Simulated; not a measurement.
# Mo4Sn10, PBE +U: a self-consistent calculation at fixed positions

Program: an electronic-structure code (development build), plane waves with its own PAW datasets. The cell is a known structure type with other elements put in, at an estimated volume. It was generated, and needn't be a real material.

## Input

Lengths are in Å, energies in eV and positions fractional. Keys for the starting density, mixing and convergence are left out.

```yaml
crystal:
  lattice:
    - [10.142472, 0.0, 0.0]
    - [0.0, 10.142472, 0.0]
    - [0.0, 0.0, 3.045682]
  atoms:
    - { symbol: Mo, position: [0.3197, 0.8197, 0.5] }
    - { symbol: Mo, position: [0.1803, 0.3197, 0.5] }
    - { symbol: Mo, position: [0.6803, 0.1803, 0.5] }
    - { symbol: Mo, position: [0.8197, 0.6803, 0.5] }
    - { symbol: Sn, position: [0.29368, 0.5603, 0.0] }
    - { symbol: Sn, position: [0.4397, 0.29368, 0.0] }
    - { symbol: Sn, position: [0.70632, 0.4397, 0.0] }
    - { symbol: Sn, position: [0.5603, 0.70632, 0.0] }
    - { symbol: Sn, position: [0.79368, 0.9397, 0.0] }
    - { symbol: Sn, position: [0.9397, 0.20632, 0.0] }
    - { symbol: Sn, position: [0.20632, 0.0603, 0.0] }
    - { symbol: Sn, position: [0.0603, 0.79368, 0.0] }
    - { symbol: Sn, position: [0.5, 0.0, 0.0] }
    - { symbol: Sn, position: [0.0, 0.5, 0.0] }
kpoints:
  mp_grid: { grid: [2, 2, 6], shift: [0.0, 0.0, 0.5] }
magnetization:
  spin_polarized: false
scf:
  occupations: { method: fermi_dirac }
  lower_state_search: "off"
hamiltonian:
  pseudopotentials: { kind: paw }
  xc: pbe
  hubbard:
    projectors: all-electron-ortho-atomic
    sites: [{ species: Mo, l: d, u_eff: 2.52 }]
basis:
  ecutwfc: 420
```

## Result

- Free energy: -80048.5591 eV per cell, -5717.7542 eV per atom (its zero depends on the PAW datasets)
- Energy extrapolated to zero smearing: -80048.3831 eV per cell
- Valence electrons: 196
- k-points at the start of the run: 9
- Spin: not polarised

Electrons near each atom are the smooth valence density's integral over a sphere (radii in Å: Mo 1.40, Sn 1.40). The spheres may overlap, only waves up to 11 Å⁻¹ are summed, and the values aren't ionic charges.

| Atom | Electrons |
|---|---|
| Mo 1 | 12.47 |
| Mo 2 | 12.47 |
| Mo 3 | 12.47 |
| Mo 4 | 12.47 |
| Sn 5 | 12.27 |
| Sn 6 | 12.27 |
| Sn 7 | 12.27 |
| Sn 8 | 12.27 |
| Sn 9 | 12.27 |
| Sn 10 | 12.27 |
| Sn 11 | 12.27 |
| Sn 12 | 12.27 |
| Sn 13 | 12.36 |
| Sn 14 | 12.36 |

Eigenvalues of the Hubbard occupation matrices (for one spin):

- Mo 1 4d: 0.41 0.43 0.62 0.63 0.70
- Mo 2 4d: 0.41 0.43 0.62 0.63 0.70
- Mo 3 4d: 0.41 0.43 0.62 0.63 0.70
- Mo 4 4d: 0.41 0.43 0.62 0.63 0.70

Long-wave Fourier components of the smooth valence density, as its integral over the cell times exp(-iG·r), in electrons:

| h k l | d, Å | Re | Im |
|---|---|---|---|
| 1 1 0 | 7.172 | -8.78 | 0.00 |
| 1 -1 0 | 7.172 | -8.78 | 0.00 |
| 0 2 0 | 5.071 | -11.8 | 0.00 |
| 2 0 0 | 5.071 | -11.8 | 0.00 |
| 1 2 0 | 4.536 | 9.41 | 0.00 |
| 1 -2 0 | 4.536 | -9.41 | 0.00 |
| 2 1 0 | 4.536 | -9.41 | 0.00 |
| 2 -1 0 | 4.536 | 9.41 | 0.00 |
| 2 2 0 | 3.586 | -12.7 | 0.00 |
| 2 -2 0 | 3.586 | -12.7 | 0.00 |
| 1 3 0 | 3.207 | -23.2 | 0.00 |
| 1 -3 0 | 3.207 | -23.2 | 0.00 |
| 3 1 0 | 3.207 | -23.2 | 0.00 |
| 3 -1 0 | 3.207 | -23.2 | 0.00 |

This state isn't known to be the ground state.
